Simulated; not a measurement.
# Pd2NdB2, PBE +U: a self-consistent calculation at fixed positions

Program: an electronic-structure code (development build), plane waves with its own PAW datasets. The cell is a known structure type with other elements put in, then strained and with its atoms displaced. It was generated, and needn't be a real material.

## Input

Lengths are in Å, energies in eV and positions fractional. Keys for the starting density, mixing and convergence are left out.

```yaml
crystal:
  lattice:
    - [0.098479, 3.86955, -0.012365]
    - [3.897807, 0.098479, -0.007896]
    - [2.007434, 1.998564, -4.667948]
  atoms:
    - { symbol: Pd, position: [0.743771, 0.25492, 0.486572], spin: 1.0 }
    - { symbol: Pd, position: [0.220433, 0.739037, 0.513407], spin: 1.0 }
    - { symbol: Nd, position: [0.983627, 0.978446, 0.995748], spin: 3.0 }
    - { symbol: B, position: [0.375922, 0.375426, 0.223048], spin: 0.0 }
    - { symbol: B, position: [0.627445, 0.649384, 0.746183], spin: 0.0 }
kpoints:
  mp_grid: { grid: [5, 5, 4], shift: [0.0, 0.5, 0.0] }
magnetization:
  spin_polarized: true
scf:
  occupations: { method: fermi_dirac, width: 0.0729 }
hamiltonian:
  pseudopotentials: { kind: paw }
  xc: pbe
  hubbard:
    projectors: all-electron-ortho-atomic
    sites:
      - { species: Nd, l: f, u_eff: 3.18 }
      - { species: Pd, l: d, u_eff: 1.98 }
basis:
  ecutwfc: 420
```

## Result

- Free energy: -21587.3823 eV per cell, -4317.4765 eV per atom (its zero depends on the PAW datasets)
- Energy extrapolated to zero smearing: -21587.3468 eV per cell
- Valence electrons: 56
- k-points at the start of the run: 51
- Spin: collinear
- Total spin moment of the cell: about 3.4 μB

Electrons near each atom are the smooth valence density's integral over a sphere (radii in Å: Pd 1.40, Nd 1.40, B 1.15). The spheres may overlap, only waves up to 11 Å⁻¹ are summed, and the values aren't ionic charges. The spin moments are the program's own, from other spheres that don't overlap.

| Atom | Electrons | Spin moment, μB |
|---|---|---|
| Pd 1 | 17.68 | 0.04 |
| Pd 2 | 17.69 | 0.04 |
| Nd 3 | 11.57 | 3.04 |
| B 4 | 2.59 | 0.03 |
| B 5 | 2.72 | 0.02 |

Long-wave Fourier components of the smooth valence density, as its integral over the cell times exp(-iG·r), in electrons:

| h k l | d, Å | Re | Im |
|---|---|---|---|
| 0 0 1 | 4.658 | -19.5 | 0.30 |
| 0 1 1 | 3.598 | 4.18 | 1.24 |
| 0 1 0 | 3.588 | 4.34 | 1.24 |
| 1 0 1 | 3.578 | 5.58 | 0.84 |
| 1 0 0 | 3.563 | 7.40 | 1.06 |
| 1 1 1 | 2.816 | -13.8 | -1.34 |
| 1 -1 0 | 2.676 | -13.3 | -2.00 |
| 0 1 2 | 2.432 | 7.81 | 1.04 |
| 1 0 2 | 2.428 | 3.83 | 0.71 |
| 0 1 -1 | 2.423 | 8.40 | 0.36 |
| 1 1 2 | 2.417 | 23.6 | 3.88 |
| 1 0 -1 | 2.414 | 2.77 | -0.10 |
| 1 1 0 | 2.402 | 22.9 | 3.55 |
| 0 0 2 | 2.329 | 20.7 | -0.08 |

This state isn't known to be the ground state. An open f shell has many self-consistent states, and a run often ends in a higher one.
